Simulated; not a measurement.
# Ce2Au4In2, r2SCAN: a self-consistent calculation at fixed positions

Program: an electronic-structure code (development build), plane waves with its own PAW datasets. The cell matches entry 1510379 of the Crystallography Open Database, at 0.965 times its volume per atom.

## Input

Lengths are in Å, energies in eV and positions fractional. Keys for the starting density, mixing and convergence are left out.

```yaml
crystal:
  lattice:
    - [3.50297733, 3.50297733, 7.00595466]
    - [7.00595466, 3.50297733, 3.50297733]
    - [3.50297733, 7.00595466, 3.50297733]
  atoms:
    - { symbol: Ce, position: [0.0, 0.0, 0.0], spin: 1.0 }
    - { symbol: Ce, position: [0.5, 0.5, 0.5], spin: 1.0 }
    - { symbol: Au, position: [0.125, 0.125, 0.125] }
    - { symbol: Au, position: [0.625, 0.625, 0.625] }
    - { symbol: Au, position: [0.375, 0.375, 0.375] }
    - { symbol: Au, position: [0.875, 0.875, 0.875] }
    - { symbol: In, position: [0.25, 0.25, 0.25] }
    - { symbol: In, position: [0.75, 0.75, 0.75] }
kpoints:
  mp_grid: { grid: [4, 4, 4], shift: [0.0, 0.0, 0.0] }
magnetization:
  spin_polarized: true
scf:
  occupations: { method: fermi_dirac, width: 0.0662 }
hamiltonian:
  pseudopotentials: { kind: paw }
  xc: r2scan
basis:
  ecutwfc: 500
```

## Result

- Free energy: -77062.6983 eV per cell, -9632.8373 eV per atom (its zero depends on the PAW datasets)
- Energy extrapolated to zero smearing: -77062.6605 eV per cell
- Valence electrons: 126
- k-points at the start of the run: 36 (the crystal's symmetry wasn't imposed)
- Spin: collinear
- Total spin moment of the cell: about 0.0 μB

Electrons near each atom are the smooth valence density's integral over a sphere (radii in Å: Ce 1.40, Au 1.40, In 1.40). The spheres may overlap, only waves up to 11 Å⁻¹ are summed, and the values aren't ionic charges. The spin moments are the program's own, from other spheres that don't overlap.

| Atom | Electrons | Spin moment, μB |
|---|---|---|
| Ce 1 | 9.38 | 0.84 |
| Ce 2 | 9.38 | -0.84 |
| Au 3 | 17.95 | 0.00 |
| Au 4 | 17.95 | 0.00 |
| Au 5 | 17.95 | 0.00 |
| Au 6 | 17.95 | 0.00 |
| In 7 | 11.47 | 0.00 |
| In 8 | 11.47 | 0.00 |

Long-wave Fourier components of the smooth valence density, as its integral over the cell times exp(-iG·r), in electrons:

| h k l | d, Å | Re | Im |
|---|---|---|---|
| 1 1 0 | 4.045 | -5.16 | 0.00 |
| 2 2 2 | 4.045 | -5.16 | 0.00 |
| 0 1 1 | 4.045 | -5.16 | 0.00 |
| 1 0 1 | 4.045 | -5.16 | 0.00 |
| 1 1 2 | 3.503 | -24.5 | 0.00 |
| 1 2 1 | 3.503 | -24.5 | 0.00 |
| 2 1 1 | 3.503 | -24.5 | 0.00 |
| 3 2 3 | 2.477 | 57.0 | 0.00 |
| 3 3 2 | 2.477 | 57.0 | 0.00 |
| 0 1 -1 | 2.477 | 57.0 | 0.00 |
| 1 0 -1 | 2.477 | 57.0 | 0.00 |
| 1 -1 0 | 2.477 | 57.0 | 0.00 |
| 2 3 3 | 2.477 | 57.0 | 0.00 |
| 3 4 3 | 2.112 | -6.47 | 0.00 |

This state isn't known to be the ground state. An open f shell has many self-consistent states, and a run often ends in a higher one.
